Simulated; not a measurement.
# Ag2Sb4Ti2, r2SCAN: a self-consistent calculation at fixed positions

Program: an electronic-structure code (development build), plane waves with its own PAW datasets. The cell is a known structure type with other elements put in, then strained and with its atoms displaced. It was generated, and needn't be a real material.

## Input

Lengths are in Å, energies in eV and positions fractional. Keys for the starting density, mixing and convergence are left out.

```yaml
crystal:
  lattice:
    - [3.99951, -0.02067, 0.022258]
    - [-0.02067, 3.914611, -0.016555]
    - [0.057457, -0.042734, 10.299613]
  atoms:
    - { symbol: Ag, position: [0.766984, 0.253372, 0.008687] }
    - { symbol: Ag, position: [0.272138, 0.742728, 0.996657] }
    - { symbol: Sb, position: [0.2397, 0.228584, 0.174366] }
    - { symbol: Sb, position: [0.737464, 0.728337, 0.827669] }
    - { symbol: Ti, position: [0.2558, 0.240696, 0.72474] }
    - { symbol: Ti, position: [0.736416, 0.759984, 0.272474] }
    - { symbol: Sb, position: [0.744687, 0.259461, 0.496463] }
    - { symbol: Sb, position: [0.240768, 0.77622, 0.511619] }
kpoints:
  mp_grid: { grid: [5, 5, 2], shift: [0.0, 0.5, 0.5] }
magnetization:
  spin_polarized: false
scf:
  occupations: { method: fermi_dirac }
  lower_state_search: "off"
hamiltonian:
  pseudopotentials: { kind: paw }
  xc: r2scan
basis:
  ecutwfc: 500
```

## Result

- Free energy: -46212.4037 eV per cell, -5776.5505 eV per atom (its zero depends on the PAW datasets)
- Energy extrapolated to zero smearing: -46212.3275 eV per cell
- Valence electrons: 122
- k-points at the start of the run: 25
- Spin: not polarised

Electrons near each atom are the smooth valence density's integral over a sphere (radii in Å: Ag 1.40, Sb 1.40, Ti 1.40). The spheres may overlap, only waves up to 11 Å⁻¹ are summed, and the values aren't ionic charges.

| Atom | Electrons |
|---|---|
| Ag 1 | 18.42 |
| Ag 2 | 18.43 |
| Sb 3 | 13.41 |
| Sb 4 | 13.39 |
| Ti 5 | 10.66 |
| Ti 6 | 10.62 |
| Sb 7 | 13.34 |
| Sb 8 | 13.35 |

Long-wave Fourier components of the smooth valence density, as its integral over the cell times exp(-iG·r), in electrons:

| h k l | d, Å | Re | Im |
|---|---|---|---|
| 0 0 1 | 10.299 | 17.9 | 0.00 |
| 0 0 2 | 5.149 | 24.0 | -2.48 |
| 1 0 0 | 3.999 | -1.45 | 0.02 |
| 0 1 0 | 3.914 | 1.18 | -0.15 |
| 1 0 1 | 3.742 | -0.43 | -0.72 |
| 1 0 -1 | 3.714 | -0.85 | 1.27 |
| 0 1 -1 | 3.669 | 1.54 | 2.81 |
| 0 1 1 | 3.649 | -5.93 | -1.96 |
| 0 0 3 | 3.433 | -4.56 | 0.66 |
| 1 0 2 | 3.176 | -18.8 | -1.28 |
| 1 0 -2 | 3.142 | 20.1 | 1.73 |
| 0 1 -2 | 3.129 | 18.9 | 2.29 |
| 0 1 2 | 3.104 | -20.4 | -2.31 |
| 1 -1 0 | 2.812 | -10.0 | -0.10 |

This state isn't known to be the ground state.
